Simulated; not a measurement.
# HCl, r2SCAN: a self-consistent calculation at fixed positions

Program: an electronic-structure code (development build), plane waves with its own PAW datasets. The system is an isolated atom, molecule or cluster in a periodic box.

## Input

Lengths are in Å, energies in eV and positions fractional. Keys for the starting density, mixing and convergence are left out.

```yaml
crystal:
  lattice:
    - [9.728959, 0.0, 0.0]
    - [0.0, 13.12207, 0.0]
    - [0.0, 0.0, 8.645004]
  atoms:
    - { symbol: H, position: [0.707483, 0.783456, 0.378776] }
    - { symbol: Cl, position: [0.761804, 0.885221, 0.398629] }
kpoints:
  mp_grid: { grid: [1, 1, 1], shift: [0.0, 0.0, 0.0] }
magnetization:
  spin_polarized: false
scf:
  occupations: { method: fermi_dirac }
  lower_state_search: "off"
hamiltonian:
  pseudopotentials: { kind: paw }
  xc: r2scan
basis:
  ecutwfc: 500
```

## Result

- Free energy: -1100.0975 eV per cell, -550.0487 eV per atom (its zero depends on the PAW datasets)
- Energy extrapolated to zero smearing: -1100.0975 eV per cell
- Valence electrons: 8
- k-points at the start of the run: 1
- Spin: not polarised

Electrons near each atom are the smooth valence density's integral over a sphere (radii in Å: H 0.66, Cl 1.28). The spheres may overlap, only waves up to 11 Å⁻¹ are summed, and the values aren't ionic charges.

| Atom | Electrons |
|---|---|
| H 1 | 0.60 |
| Cl 2 | 6.20 |

Long-wave Fourier components of the smooth valence density, as its integral over the cell times exp(-iG·r), in electrons:

| h k l | d, Å | Re | Im |
|---|---|---|---|
| 0 1 0 | 13.122 | 5.38 | 5.36 |
| 1 0 0 | 9.729 | 0.29 | 7.41 |
| 0 0 1 | 8.645 | -5.81 | -4.42 |
| 1 1 0 | 7.815 | -4.69 | 5.13 |
| 1 -1 0 | 7.815 | 5.25 | 4.83 |
| 0 1 1 | 7.219 | -0.93 | -6.83 |
| 0 1 -1 | 7.219 | -6.90 | -0.96 |
| 0 2 0 | 6.561 | 0.09 | 6.51 |
| 1 0 1 | 6.462 | 3.88 | -5.53 |
| 1 0 -1 | 6.462 | -4.31 | -5.25 |
| 1 1 1 | 5.797 | 6.20 | -1.13 |
| 1 1 -1 | 5.797 | 0.62 | -6.36 |
| 1 -1 1 | 5.797 | -1.15 | -6.43 |
| 1 -1 -1 | 5.797 | -6.48 | -0.60 |

This state isn't known to be the ground state.
